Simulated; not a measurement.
# Be2C, PBE: a self-consistent calculation at fixed positions

Program: an electronic-structure code (development build), plane waves with its own PAW datasets. The cell matches entry 9009053 of the Crystallography Open Database, at 1.029 times its volume per atom.

## Input

Lengths are in Å, energies in eV and positions fractional. Keys for the starting density, mixing and convergence are left out.

```yaml
crystal:
  lattice:
    - [0.0, 2.185486, 2.185486]
    - [2.185486, 0.0, 2.185486]
    - [2.185486, 2.185486, 0.0]
  atoms:
    - { symbol: Be, position: [0.25, 0.25, 0.25] }
    - { symbol: Be, position: [0.75, 0.75, 0.75] }
    - { symbol: C, position: [0.0, 0.0, 0.0] }
kpoints:
  mp_grid: { grid: [7, 7, 7], shift: [0.0, 0.0, 0.0] }
magnetization:
  spin_polarized: false
scf:
  occupations: { method: fermi_dirac }
  lower_state_search: "off"
hamiltonian:
  pseudopotentials: { kind: paw }
  xc: pbe
basis:
  ecutwfc: 420
```

## Result

- Free energy: -437.1598 eV per cell, -145.7199 eV per atom (its zero depends on the PAW datasets)
- Energy extrapolated to zero smearing: -437.1598 eV per cell
- Valence electrons: 8
- k-points at the start of the run: 20
- Spin: not polarised

Electrons near each atom are the smooth valence density's integral over a sphere (radii in Å: Be 1.31, C 1.06). The spheres may overlap, only waves up to 11 Å⁻¹ are summed, and the values aren't ionic charges.

| Atom | Electrons |
|---|---|
| Be 1 | 3.03 |
| Be 2 | 3.03 |
| C 3 | 4.12 |

Long-wave Fourier components of the smooth valence density, as its integral over the cell times exp(-iG·r), in electrons:

| h k l | d, Å | Re | Im |
|---|---|---|---|
| 0 0 1 | 2.524 | 2.02 | 0.00 |
| 0 1 0 | 2.524 | 2.02 | 0.00 |
| 1 0 0 | 2.524 | 2.02 | 0.00 |
| 1 1 1 | 2.524 | 2.02 | 0.00 |
| 0 1 1 | 2.186 | 1.17 | 0.00 |
| 1 0 1 | 2.186 | 1.17 | 0.00 |
| 1 1 0 | 2.186 | 1.17 | 0.00 |
| 0 1 -1 | 1.545 | 0.38 | 0.00 |
| 1 0 -1 | 1.545 | 0.38 | 0.00 |
| 1 1 2 | 1.545 | 0.38 | 0.00 |
| 1 2 1 | 1.545 | 0.38 | 0.00 |
| 1 -1 0 | 1.545 | 0.38 | 0.00 |
| 2 1 1 | 1.545 | 0.38 | 0.00 |
| 0 1 2 | 1.318 | 0.16 | 0.00 |

This state isn't known to be the ground state.
